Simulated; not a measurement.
# Zn2Te2N4H8, a composed functional: a self-consistent calculation at fixed positions

Program: an electronic-structure code (development build), plane waves with its own PAW datasets. The cell comes from a database entry, at a slightly scaled volume.

## Input

Lengths are in Å, energies in eV and positions fractional. Keys for the starting density, mixing and convergence are left out.

```yaml
crystal:
  lattice:
    - [4.218395, 0.0, 0.0]
    - [0.0, 6.899476, 0.0]
    - [-1.132369, 0.0, 7.208118]
  atoms:
    - { symbol: Zn, position: [0.7668, 0.9555, 0.5505] }
    - { symbol: Zn, position: [0.2332, 0.4555, 0.4495] }
    - { symbol: Te, position: [0.78305, 0.3284, 0.62736] }
    - { symbol: Te, position: [0.21695, 0.8284, 0.37264] }
    - { symbol: "N", position: [0.831, 0.836, 0.8168] }
    - { symbol: "N", position: [0.169, 0.336, 0.1832] }
    - { symbol: H, position: [0.812, 0.689093, 0.805491] }
    - { symbol: H, position: [0.188, 0.189093, 0.194509] }
    - { symbol: H, position: [0.057964, 0.866337, 0.880531] }
    - { symbol: H, position: [0.942036, 0.366337, 0.119469] }
    - { symbol: "N", position: [0.606, 0.904, 0.9323] }
    - { symbol: "N", position: [0.394, 0.404, 0.0677] }
    - { symbol: H, position: [0.602, 0.0404, 0.9186] }
    - { symbol: H, position: [0.398, 0.5404, 0.0814] }
    - { symbol: H, position: [0.7532, 0.8815, 0.0581] }
    - { symbol: H, position: [0.2468, 0.3815, 0.9419] }
kpoints:
  mp_grid: { grid: [4, 3, 3], shift: [0.0, 0.5, 0.0] }
magnetization:
  spin_polarized: false
scf:
  occupations: { method: fermi_dirac, width: 0.115 }
  lower_state_search: "off"
hamiltonian:
  pseudopotentials: { kind: paw }
  xc: { exchange: r2scan, correlation: pbe }
basis:
  ecutwfc: 500
```

## Result

- Free energy: -22309.9344 eV per cell, -1394.3709 eV per atom (its zero depends on the PAW datasets)
- Energy extrapolated to zero smearing: -22309.9344 eV per cell
- Valence electrons: 84
- k-points at the start of the run: 14
- Spin: not polarised

Electrons near each atom are the smooth valence density's integral over a sphere (radii in Å: Zn 1.40, Te 1.40, N 1.02, H 0.66). The spheres may overlap, only waves up to 11 Å⁻¹ are summed, and the values aren't ionic charges.

| Atom | Electrons |
|---|---|
| Zn 1 | 11.32 |
| Zn 2 | 11.32 |
| Te 3 | 14.26 |
| Te 4 | 14.26 |
| N 5 | 5.56 |
| N 6 | 5.56 |
| H 7 | 0.97 |
| H 8 | 0.97 |
| H 9 | 0.97 |
| H 10 | 0.97 |
| N 11 | 5.56 |
| N 12 | 5.56 |
| H 13 | 1.13 |
| H 14 | 1.13 |
| H 15 | 0.95 |
| H 16 | 0.95 |

Long-wave Fourier components of the smooth valence density, as its integral over the cell times exp(-iG·r), in electrons:

| h k l | d, Å | Re | Im |
|---|---|---|---|
| 0 0 1 | 7.208 | -23.9 | 0.00 |
| 0 1 1 | 4.984 | 4.23 | 4.89 |
| 0 1 -1 | 4.984 | -4.23 | -4.89 |
| 1 0 0 | 4.167 | 5.15 | 0.00 |
| 1 0 -1 | 3.878 | 21.7 | 0.00 |
| 0 0 2 | 3.604 | 14.9 | 0.00 |
| 1 1 0 | 3.567 | 4.01 | 15.7 |
| 1 -1 0 | 3.567 | -4.01 | 15.7 |
| 0 2 0 | 3.450 | 2.88 | 42.0 |
| 1 0 1 | 3.387 | -37.1 | 0.00 |
| 1 1 -1 | 3.381 | -13.0 | -2.44 |
| 1 -1 -1 | 3.381 | 13.0 | -2.44 |
| 0 1 2 | 3.195 | -22.9 | 7.44 |
| 0 1 -2 | 3.195 | 22.9 | -7.44 |

This state isn't known to be the ground state.
